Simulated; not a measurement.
# K2SeCl6, PBE: a self-consistent calculation at fixed positions

Program: an electronic-structure code (development build), plane waves with its own PAW datasets. The cell is a known structure type with other elements put in, then strained and with its atoms displaced. It was generated, and needn't be a real material.

## Input

Lengths are in Å, energies in eV and positions fractional. Keys for the starting density, mixing and convergence are left out.

```yaml
crystal:
  lattice:
    - [-0.034393, 4.825683, 4.753547]
    - [5.012256, -0.117533, 4.836687]
    - [4.850663, 4.74723, 0.04406]
  atoms:
    - { symbol: K, position: [0.266717, 0.21918, 0.259287] }
    - { symbol: K, position: [0.763734, 0.755849, 0.747566] }
    - { symbol: Se, position: [0.012773, 0.00222, 0.975316] }
    - { symbol: Cl, position: [0.780769, 0.246513, 0.239498] }
    - { symbol: Cl, position: [0.249196, 0.758476, 0.261072] }
    - { symbol: Cl, position: [0.225934, 0.771592, 0.725384] }
    - { symbol: Cl, position: [0.774321, 0.237561, 0.716501] }
    - { symbol: Cl, position: [0.227099, 0.241371, 0.755045] }
    - { symbol: Cl, position: [0.760975, 0.762986, 0.255154] }
kpoints:
  mp_grid: { grid: [3, 3, 4], shift: [0.0, 0.0, 0.0] }
magnetization:
  spin_polarized: false
scf:
  occupations: { method: fermi_dirac }
  lower_state_search: "off"
hamiltonian:
  pseudopotentials: { kind: paw }
  xc: pbe
basis:
  ecutwfc: 420
```

## Result

- Free energy: -15030.8554 eV per cell, -1670.0950 eV per atom (its zero depends on the PAW datasets)
- Energy extrapolated to zero smearing: -15030.8554 eV per cell
- Valence electrons: 76
- k-points at the start of the run: 19
- Spin: not polarised

Electrons near each atom are the smooth valence density's integral over a sphere (radii in Å: K 1.40, Se 1.40, Cl 1.28). The spheres may overlap, only waves up to 11 Å⁻¹ are summed, and the values aren't ionic charges.

| Atom | Electrons |
|---|---|
| K 1 | 7.81 |
| K 2 | 7.80 |
| Se 3 | 15.00 |
| Cl 4 | 6.17 |
| Cl 5 | 6.17 |
| Cl 6 | 6.20 |
| Cl 7 | 6.18 |
| Cl 8 | 6.30 |
| Cl 9 | 6.23 |

Long-wave Fourier components of the smooth valence density, as its integral over the cell times exp(-iG·r), in electrons:

| h k l | d, Å | Re | Im |
|---|---|---|---|
| 0 1 0 | 5.742 | 18.1 | -0.06 |
| 1 0 0 | 5.613 | 17.8 | -1.07 |
| 1 1 1 | 5.563 | 11.7 | 0.78 |
| 0 0 1 | 5.497 | 10.9 | 1.79 |
| 0 1 1 | 4.944 | 10.0 | 0.89 |
| 1 0 1 | 4.842 | 10.0 | 3.64 |
| 1 1 0 | 4.772 | 10.4 | -2.75 |
| 1 -1 0 | 3.531 | 14.6 | -1.89 |
| 1 2 1 | 3.479 | 14.3 | 1.55 |
| 0 1 -1 | 3.411 | 13.8 | -1.84 |
| 1 1 2 | 3.393 | 14.3 | -0.33 |
| 1 0 -1 | 3.390 | 13.8 | -4.12 |
| 2 1 1 | 3.386 | 14.1 | -1.32 |
| 0 2 1 | 3.024 | 10.7 | 1.25 |

This state isn't known to be the ground state.
